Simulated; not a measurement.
# F6NaVTm2, r2SCAN: a self-consistent calculation at fixed positions

Program: an electronic-structure code (development build), plane waves with its own PAW datasets. The cell is disordered. It was generated, and needn't be a real material.

## Input

Lengths are in Å, energies in eV and positions fractional. Keys for the starting density, mixing and convergence are left out.

```yaml
crystal:
  lattice:
    - [5.218403, -0.299353, 0.365632]
    - [-0.677043, 4.548764, -0.246346]
    - [0.815293, -0.565306, 5.847669]
  atoms:
    - { symbol: F, position: [0.527224, 0.550287, 0.89997] }
    - { symbol: F, position: [0.734801, 0.689908, 0.695384] }
    - { symbol: F, position: [0.012395, 0.768969, 0.994602] }
    - { symbol: F, position: [0.922524, 0.340981, 0.328172] }
    - { symbol: F, position: [0.096449, 0.668019, 0.208059] }
    - { symbol: F, position: [0.689804, 0.967362, 0.230688] }
    - { symbol: Na, position: [0.896003, 0.157422, 0.877615] }
    - { symbol: V, position: [0.564603, 0.234701, 0.58009] }
    - { symbol: Tm, position: [0.195354, 0.658904, 0.587733] }
    - { symbol: Tm, position: [0.33193, 0.16614, 0.148979] }
kpoints:
  mp_grid: { grid: [4, 4, 3], shift: [0.0, 0.0, 0.5] }
magnetization:
  spin_polarized: false
scf:
  occupations: { method: fermi_dirac }
  lower_state_search: standard
hamiltonian:
  pseudopotentials: { kind: paw }
  xc: r2scan
basis:
  ecutwfc: 500
```

## Result

- Free energy: -35104.0242 eV per cell, -3510.4024 eV per atom (its zero depends on the PAW datasets)
- Energy extrapolated to zero smearing: -35103.6648 eV per cell
- Valence electrons: 110
- k-points at the start of the run: 26
- Spin: not polarised

Electrons near each atom are the smooth valence density's integral over a sphere (radii in Å: F 0.96, Na 1.40, V 1.40, Tm 1.40). The spheres may overlap, only waves up to 11 Å⁻¹ are summed, and the values aren't ionic charges.

| Atom | Electrons |
|---|---|
| F 1 | 6.80 |
| F 2 | 6.83 |
| F 3 | 6.79 |
| F 4 | 6.77 |
| F 5 | 6.82 |
| F 6 | 6.72 |
| Na 7 | 8.43 |
| V 8 | 11.94 |
| Tm 9 | 20.89 |
| Tm 10 | 20.83 |

Long-wave Fourier components of the smooth valence density, as its integral over the cell times exp(-iG·r), in electrons:

| h k l | d, Å | Re | Im |
|---|---|---|---|
| 0 0 1 | 5.749 | -0.25 | -3.17 |
| 1 0 0 | 5.040 | 1.37 | -14.1 |
| 0 1 0 | 4.468 | -3.32 | -1.36 |
| 1 0 1 | 4.189 | -8.74 | 0.69 |
| 0 1 -1 | 3.772 | 29.7 | 6.34 |
| 1 -1 0 | 3.684 | -12.7 | -12.9 |
| 1 -1 1 | 3.509 | 18.9 | -4.59 |
| 1 0 -1 | 3.487 | 10.9 | 2.99 |
| 0 1 1 | 3.326 | -2.14 | -21.2 |
| 1 1 0 | 3.083 | 0.46 | 23.5 |
| 0 0 2 | 2.874 | -2.93 | -26.2 |
| 1 -1 -1 | 2.810 | 30.6 | -6.50 |
| 1 1 1 | 2.743 | -8.22 | 13.3 |
| 1 0 2 | 2.720 | -25.7 | 3.22 |

This state isn't known to be the ground state.
